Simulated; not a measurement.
# Si6Lu3Pt6, a composed functional: a self-consistent calculation at fixed positions

Program: an electronic-structure code (development build), plane waves with its own PAW datasets. The cell is a slab in vacuum. It was generated, and needn't be a real material.

## Input

Lengths are in Å, energies in eV and positions fractional. Keys for the starting density, mixing and convergence are left out.

```yaml
crystal:
  lattice:
    - [5.726243, 0.0, 0.0]
    - [1.397297, 3.921634, 0.0]
    - [0.0, 0.0, 28.58292463]
  atoms:
    - { symbol: Si, position: [0.989529, 0.460891, 0.42142425] }
    - { symbol: Si, position: [0.289616, 0.412008, 0.5659255] }
    - { symbol: Si, position: [0.556775, 0.239411, 0.70261966] }
    - { symbol: Si, position: [0.42851, 0.236068, 0.38318936] }
    - { symbol: Si, position: [0.785758, 0.129549, 0.52436768] }
    - { symbol: Si, position: [0.017469, 0.009702, 0.65888995] }
    - { symbol: Lu, position: [0.141959, 0.915167, 0.33088437] }
    - { symbol: Lu, position: [0.37101, 0.838293, 0.47377434] }
    - { symbol: Lu, position: [0.663942, 0.663416, 0.61239539] }
    - { symbol: Pt, position: [0.672678, 0.680432, 0.36364145] }
    - { symbol: Pt, position: [0.941403, 0.592991, 0.51357711] }
    - { symbol: Pt, position: [0.213476, 0.426319, 0.64056963] }
    - { symbol: Pt, position: [0.501169, 0.279807, 0.29738035] }
    - { symbol: Pt, position: [0.82229, 0.064815, 0.43410853] }
    - { symbol: Pt, position: [0.075106, 0.953767, 0.57386785] }
kpoints:
  mp_grid: { grid: [4, 5, 1], shift: [0.5, 0.0, 0.0] }
magnetization:
  spin_polarized: false
scf:
  occupations: { method: fermi_dirac, width: 0.0774 }
  lower_state_search: "off"
hamiltonian:
  pseudopotentials: { kind: paw }
  xc: { exchange: { slater: 0.52, rpbe: 0.48 }, correlation: pbesol }
efield:
  axis: 3
  dipole_correction: true
basis:
  ecutwfc: 420
```

## Result

- Free energy: -121584.8845 eV per cell, -8105.6590 eV per atom (its zero depends on the PAW datasets)
- Energy extrapolated to zero smearing: -121584.8034 eV per cell
- Valence electrons: 207
- k-points at the start of the run: 10
- Spin: not polarised

Electrons near each atom are the smooth valence density's integral over a sphere (radii in Å: Si 1.40, Lu 1.40, Pt 1.40). The spheres may overlap, only waves up to 11 Å⁻¹ are summed, and the values aren't ionic charges.

| Atom | Electrons |
|---|---|
| Si 1 | 3.92 |
| Si 2 | 4.26 |
| Si 3 | 2.81 |
| Si 4 | 3.58 |
| Si 5 | 4.48 |
| Si 6 | 3.49 |
| Lu 7 | 22.70 |
| Lu 8 | 22.68 |
| Lu 9 | 22.75 |
| Pt 10 | 17.07 |
| Pt 11 | 17.47 |
| Pt 12 | 17.35 |
| Pt 13 | 16.81 |
| Pt 14 | 17.27 |
| Pt 15 | 17.62 |

Long-wave Fourier components of the smooth valence density, as its integral over the cell times exp(-iG·r), in electrons:

| h k l | d, Å | Re | Im |
|---|---|---|---|
| 0 0 1 | 28.583 | -151 | -19.4 |
| 0 0 2 | 14.291 | 37.3 | 7.93 |
| 0 0 3 | 9.528 | 36.5 | 21.4 |
| 0 0 4 | 7.146 | -32.2 | -28.2 |
| 0 0 5 | 5.717 | -7.17 | -2.47 |
| 1 0 0 | 5.394 | 3.33 | -3.24 |
| 1 0 1 | 5.301 | -10.2 | 9.31 |
| 1 0 -1 | 5.301 | -9.80 | -12.0 |
| 1 0 2 | 5.047 | 14.0 | -2.00 |
| 1 0 -2 | 5.047 | 22.8 | 18.4 |
| 0 0 6 | 4.764 | 26.9 | 40.9 |
| 1 0 3 | 4.694 | -2.32 | 0.29 |
| 1 0 -3 | 4.694 | -22.9 | -9.89 |
| 1 0 4 | 4.305 | -10.2 | -20.7 |

This state isn't known to be the ground state.
